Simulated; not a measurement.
# PRhPb4, PBE: a self-consistent calculation at fixed positions

Program: an electronic-structure code (development build), plane waves with its own PAW datasets. The cell is a crystal's, with a point defect. It was generated, and needn't be a real material.

## Input

Lengths are in Å, energies in eV and positions fractional. Keys for the starting density, mixing and convergence are left out.

```yaml
crystal:
  lattice:
    - [-3.462661, 3.152148, 2.832951]
    - [3.540492, -3.10479, 2.867577]
    - [3.412294, 3.054423, -2.779136]
  atoms:
    - { symbol: P, position: [0.251901, 0.204623, 0.944158] }
    - { symbol: Rh, position: [0.796628, 0.82124, 0.057355] }
    - { symbol: Pb, position: [0.624864, 0.150898, 0.768112] }
    - { symbol: Pb, position: [0.159079, 0.351657, 0.529673] }
    - { symbol: Pb, position: [0.301973, 0.773428, 0.156929] }
    - { symbol: Pb, position: [0.80306, 0.685578, 0.513498] }
kpoints:
  mp_grid: { grid: [4, 4, 4], shift: [0.5, 0.5, 0.0] }
magnetization:
  spin_polarized: false
scf:
  occupations: { method: fermi_dirac }
  lower_state_search: "off"
hamiltonian:
  pseudopotentials: { kind: paw }
  xc: pbe
basis:
  ecutwfc: 420
```

## Result

- Free energy: -54781.3033 eV per cell, -9130.2172 eV per atom (its zero depends on the PAW datasets)
- Energy extrapolated to zero smearing: -54781.2528 eV per cell
- Valence electrons: 78
- k-points at the start of the run: 32
- Spin: not polarised

Electrons near each atom are the smooth valence density's integral over a sphere (radii in Å: P 1.39, Rh 1.40, Pb 1.40). The spheres may overlap, only waves up to 11 Å⁻¹ are summed, and the values aren't ionic charges.

| Atom | Electrons |
|---|---|
| P 1 | 4.71 |
| Rh 2 | 16.36 |
| Pb 3 | 12.18 |
| Pb 4 | 12.24 |
| Pb 5 | 12.18 |
| Pb 6 | 12.23 |

Long-wave Fourier components of the smooth valence density, as its integral over the cell times exp(-iG·r), in electrons:

| h k l | d, Å | Re | Im |
|---|---|---|---|
| 1 -1 0 | 4.665 | 7.75 | 4.12 |
| 0 0 1 | 4.593 | 2.39 | 0.66 |
| 0 1 0 | 4.465 | 4.15 | 12.3 |
| 1 0 -1 | 4.350 | 0.99 | 8.13 |
| 1 0 0 | 4.234 | 2.26 | 8.46 |
| 0 1 -1 | 4.162 | -4.67 | 10.4 |
| 1 -1 -1 | 3.475 | -4.26 | 3.37 |
| 1 -1 1 | 3.103 | 0.81 | -3.72 |
| 1 1 -1 | 2.849 | 16.1 | 9.04 |
| 1 -2 0 | 2.708 | -8.87 | -10.8 |
| 0 1 1 | 2.698 | 26.7 | 9.84 |
| 2 -1 -1 | 2.674 | -20.7 | 2.29 |
| 1 0 -2 | 2.629 | 13.3 | 7.31 |
| 2 -1 0 | 2.554 | 20.5 | 14.1 |

This state isn't known to be the ground state.
